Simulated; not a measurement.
# Pt4Na2Mg3Dy, a composed functional: a self-consistent calculation at fixed positions

Program: an electronic-structure code (development build), plane waves with its own PAW datasets. The cell is a stack of two films. It was generated, and needn't be a real material.

## Input

Lengths are in Å, energies in eV and positions fractional. Keys for the starting density, mixing and convergence are left out.

```yaml
crystal:
  lattice:
    - [5.186195, -0.058962, -0.032104]
    - [2.542035, 4.568042, -0.023087]
    - [-0.055954, -0.014158, 9.443513]
  atoms:
    - { symbol: Pt, position: [0.499485, 0.770162, 0.108773] }
    - { symbol: Pt, position: [0.631215, 0.95008, 0.372448] }
    - { symbol: Pt, position: [0.439797, 0.343713, 0.089191] }
    - { symbol: Pt, position: [0.986299, 0.761537, 0.093343] }
    - { symbol: Na, position: [0.37609, 0.60683, 0.401392] }
    - { symbol: Na, position: [0.966625, 0.315555, 0.277591] }
    - { symbol: Mg, position: [0.595809, 0.114593, 0.769579] }
    - { symbol: Mg, position: [0.215691, 0.763586, 0.668905] }
    - { symbol: Mg, position: [0.86186, 0.502632, 0.874803] }
    - { symbol: Dy, position: [0.847784, 0.477948, 0.567587] }
kpoints:
  mp_grid: { grid: [4, 4, 2], shift: [0.0, 0.0, 0.0] }
magnetization:
  spin_polarized: false
scf:
  occupations: { method: fermi_dirac }
  lower_state_search: "off"
hamiltonian:
  pseudopotentials: { kind: paw }
  xc: { exchange: { rpbe: 0.86, rpw86: 0.14 }, correlation: pbe }
basis:
  ecutwfc: 420
```

## Result

- Free energy: -69564.8396 eV per cell, -6956.4840 eV per atom (its zero depends on the PAW datasets)
- Energy extrapolated to zero smearing: -69564.3399 eV per cell
- Valence electrons: 140
- k-points at the start of the run: 20
- Spin: not polarised

Electrons near each atom are the smooth valence density's integral over a sphere (radii in Å: Pt 1.40, Na 1.40, Mg 1.40, Dy 1.40). The spheres may overlap, only waves up to 11 Å⁻¹ are summed, and the values aren't ionic charges.

| Atom | Electrons |
|---|---|
| Pt 1 | 17.11 |
| Pt 2 | 16.80 |
| Pt 3 | 17.14 |
| Pt 4 | 17.15 |
| Na 5 | 8.52 |
| Na 6 | 8.39 |
| Mg 7 | 8.78 |
| Mg 8 | 8.90 |
| Mg 9 | 8.91 |
| Dy 10 | 17.99 |

Long-wave Fourier components of the smooth valence density, as its integral over the cell times exp(-iG·r), in electrons:

| h k l | d, Å | Re | Im |
|---|---|---|---|
| 0 0 1 | 9.443 | 7.61 | -22.8 |
| 0 0 2 | 4.721 | 7.81 | -25.1 |
| 0 1 0 | 4.597 | -17.6 | 19.7 |
| 1 0 0 | 4.560 | -11.7 | 18.6 |
| 1 1 0 | 4.473 | -11.9 | 3.22 |
| 0 1 -1 | 4.138 | -7.84 | 10.1 |
| 0 1 1 | 4.128 | 8.38 | -1.91 |
| 1 0 -1 | 4.121 | -2.77 | -21.6 |
| 1 0 1 | 4.092 | -9.80 | 3.60 |
| 1 1 -1 | 4.062 | -3.28 | 12.7 |
| 1 1 1 | 4.024 | 7.26 | 20.0 |
| 0 1 -2 | 3.299 | -29.6 | -2.85 |
| 1 0 -2 | 3.295 | 11.8 | 6.03 |
| 0 1 2 | 3.288 | -2.40 | 22.0 |

This state isn't known to be the ground state.
